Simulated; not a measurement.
# Cr2Se4, a composed functional: a self-consistent calculation at fixed positions

Program: an electronic-structure code (development build), plane waves with its own PAW datasets. The cell is a known structure type with other elements put in, then strained and with its atoms displaced. It was generated, and needn't be a real material.

## Input

Lengths are in Å, energies in eV and positions fractional. Keys for the starting density, mixing and convergence are left out.

```yaml
crystal:
  lattice:
    - [5.915786, -0.210065, 0.015408]
    - [-0.209443, 5.840705, -0.058409]
    - [-0.484701, -0.025499, 4.372902]
  atoms:
    - { symbol: Cr, position: [0.005261, 0.017701, 0.97969] }
    - { symbol: Cr, position: [0.509768, 0.492049, 0.481329] }
    - { symbol: Se, position: [0.276257, 0.289392, 0.034032] }
    - { symbol: Se, position: [0.201046, 0.816499, 0.475659] }
    - { symbol: Se, position: [0.707186, 0.692012, 0.929987] }
    - { symbol: Se, position: [0.796792, 0.225272, 0.534066] }
kpoints:
  mp_grid: { grid: [3, 3, 4], shift: [0.0, 0.5, 0.5] }
magnetization:
  spin_polarized: false
scf:
  occupations: { method: fermi_dirac }
  lower_state_search: "off"
hamiltonian:
  pseudopotentials: { kind: paw }
  xc: { exchange: { pbe: 0.39, slater: 0.61 }, correlation: pbe }
basis:
  ecutwfc: 420
```

## Result

- Free energy: -28228.5570 eV per cell, -4704.7595 eV per atom (its zero depends on the PAW datasets)
- Energy extrapolated to zero smearing: -28228.3656 eV per cell
- Valence electrons: 92
- k-points at the start of the run: 18
- Spin: not polarised

Electrons near each atom are the smooth valence density's integral over a sphere (radii in Å: Cr 1.40, Se 1.40). The spheres may overlap, only waves up to 11 Å⁻¹ are summed, and the values aren't ionic charges.

| Atom | Electrons |
|---|---|
| Cr 1 | 13.32 |
| Cr 2 | 13.13 |
| Se 3 | 15.02 |
| Se 4 | 14.72 |
| Se 5 | 14.86 |
| Se 6 | 14.83 |

Long-wave Fourier components of the smooth valence density, as its integral over the cell times exp(-iG·r), in electrons:

| h k l | d, Å | Re | Im |
|---|---|---|---|
| 1 0 0 | 5.870 | 2.34 | 0.08 |
| 0 1 0 | 5.829 | -0.61 | -3.51 |
| 0 0 1 | 4.373 | -1.11 | 3.70 |
| 1 -1 0 | 4.296 | 26.6 | -3.57 |
| 1 1 0 | 3.993 | 24.7 | -7.27 |
| 1 0 -1 | 3.705 | 20.5 | -3.81 |
| 0 1 -1 | 3.532 | 9.93 | -2.07 |
| 0 1 1 | 3.466 | 3.97 | -0.15 |
| 1 0 1 | 3.338 | -2.78 | -0.29 |
| 1 -1 -1 | 3.169 | 40.9 | 2.75 |
| 1 1 -1 | 3.086 | -43.5 | 0.66 |
| 1 -1 1 | 2.970 | 35.9 | 5.78 |
| 2 0 0 | 2.935 | -18.5 | -4.11 |
| 0 2 0 | 2.914 | -16.5 | 1.46 |

This state isn't known to be the ground state.
